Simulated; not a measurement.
# N4C4Na4S4, a composed functional: a self-consistent calculation at fixed positions

Program: an electronic-structure code (development build), plane waves with its own PAW datasets. The cell matches entry 2106749 of the Crystallography Open Database, at 0.989 times its volume per atom.

## Input

Lengths are in Å, energies in eV and positions fractional. Keys for the starting density, mixing and convergence are left out.

```yaml
crystal:
  lattice:
    - [4.020033, 0.0, 0.0]
    - [0.0, 5.580224, 0.0]
    - [0.0, 0.0, 13.226755]
  atoms:
    - { symbol: "N", position: [0.25, 0.70826, 0.06412] }
    - { symbol: "N", position: [0.25, 0.79174, 0.56412] }
    - { symbol: "N", position: [0.75, 0.29174, 0.93588] }
    - { symbol: "N", position: [0.75, 0.20826, 0.43588] }
    - { symbol: C, position: [0.25, 0.88101, 0.11421] }
    - { symbol: C, position: [0.25, 0.61899, 0.61421] }
    - { symbol: C, position: [0.75, 0.11899, 0.88579] }
    - { symbol: C, position: [0.75, 0.38101, 0.38579] }
    - { symbol: Na, position: [0.25, 0.93949, 0.39263] }
    - { symbol: Na, position: [0.25, 0.56051, 0.89263] }
    - { symbol: Na, position: [0.75, 0.06051, 0.60737] }
    - { symbol: Na, position: [0.75, 0.43949, 0.10737] }
    - { symbol: S, position: [0.25, 0.12013, 0.18592] }
    - { symbol: S, position: [0.25, 0.37987, 0.68592] }
    - { symbol: S, position: [0.75, 0.87987, 0.81408] }
    - { symbol: S, position: [0.75, 0.62013, 0.31408] }
kpoints:
  mp_grid: { grid: [5, 3, 2], shift: [0.5, 0.5, 0.5] }
magnetization:
  spin_polarized: false
scf:
  occupations: { method: fermi_dirac, width: 0.0343 }
  lower_state_search: "off"
hamiltonian:
  pseudopotentials: { kind: paw }
  xc: { exchange: pbe, correlation: pbe }
basis:
  ecutwfc: 420
```

## Result

- Free energy: -12099.2522 eV per cell, -756.2033 eV per atom (its zero depends on the PAW datasets)
- Energy extrapolated to zero smearing: -12099.2522 eV per cell
- Valence electrons: 96
- k-points at the start of the run: 6
- Spin: not polarised

Electrons near each atom are the smooth valence density's integral over a sphere (radii in Å: N 1.02, C 1.06, Na 1.40, S 1.32). The spheres may overlap, only waves up to 11 Å⁻¹ are summed, and the values aren't ionic charges.

| Atom | Electrons |
|---|---|
| N 1 | 5.34 |
| N 2 | 5.34 |
| N 3 | 5.34 |
| N 4 | 5.34 |
| C 5 | 4.86 |
| C 6 | 4.86 |
| C 7 | 4.86 |
| C 8 | 4.86 |
| Na 9 | 8.28 |
| Na 10 | 8.28 |
| Na 11 | 8.28 |
| Na 12 | 8.28 |
| S 13 | 5.68 |
| S 14 | 5.68 |
| S 15 | 5.68 |
| S 16 | 5.68 |

Long-wave Fourier components of the smooth valence density, as its integral over the cell times exp(-iG·r), in electrons:

| h k l | d, Å | Re | Im |
|---|---|---|---|
| 0 0 2 | 6.613 | 7.97 | 0.00 |
| 0 1 1 | 5.141 | -14.8 | 0.00 |
| 0 1 -1 | 5.141 | -14.8 | 0.00 |
| 0 1 2 | 4.265 | 0.54 | 0.00 |
| 0 1 -2 | 4.265 | -0.54 | 0.00 |
| 0 1 3 | 3.459 | -2.98 | 0.00 |
| 0 1 -3 | 3.459 | -2.98 | 0.00 |
| 1 0 2 | 3.435 | -2.73 | 0.00 |
| 1 0 -2 | 3.435 | 2.73 | 0.00 |
| 0 0 4 | 3.307 | -35.3 | 0.00 |
| 1 1 0 | 3.262 | 22.8 | 0.00 |
| 1 -1 0 | 3.262 | -22.8 | 0.00 |
| 1 1 1 | 3.167 | -26.4 | 0.00 |
| 1 1 -1 | 3.167 | 26.4 | 0.00 |

This state isn't known to be the ground state.
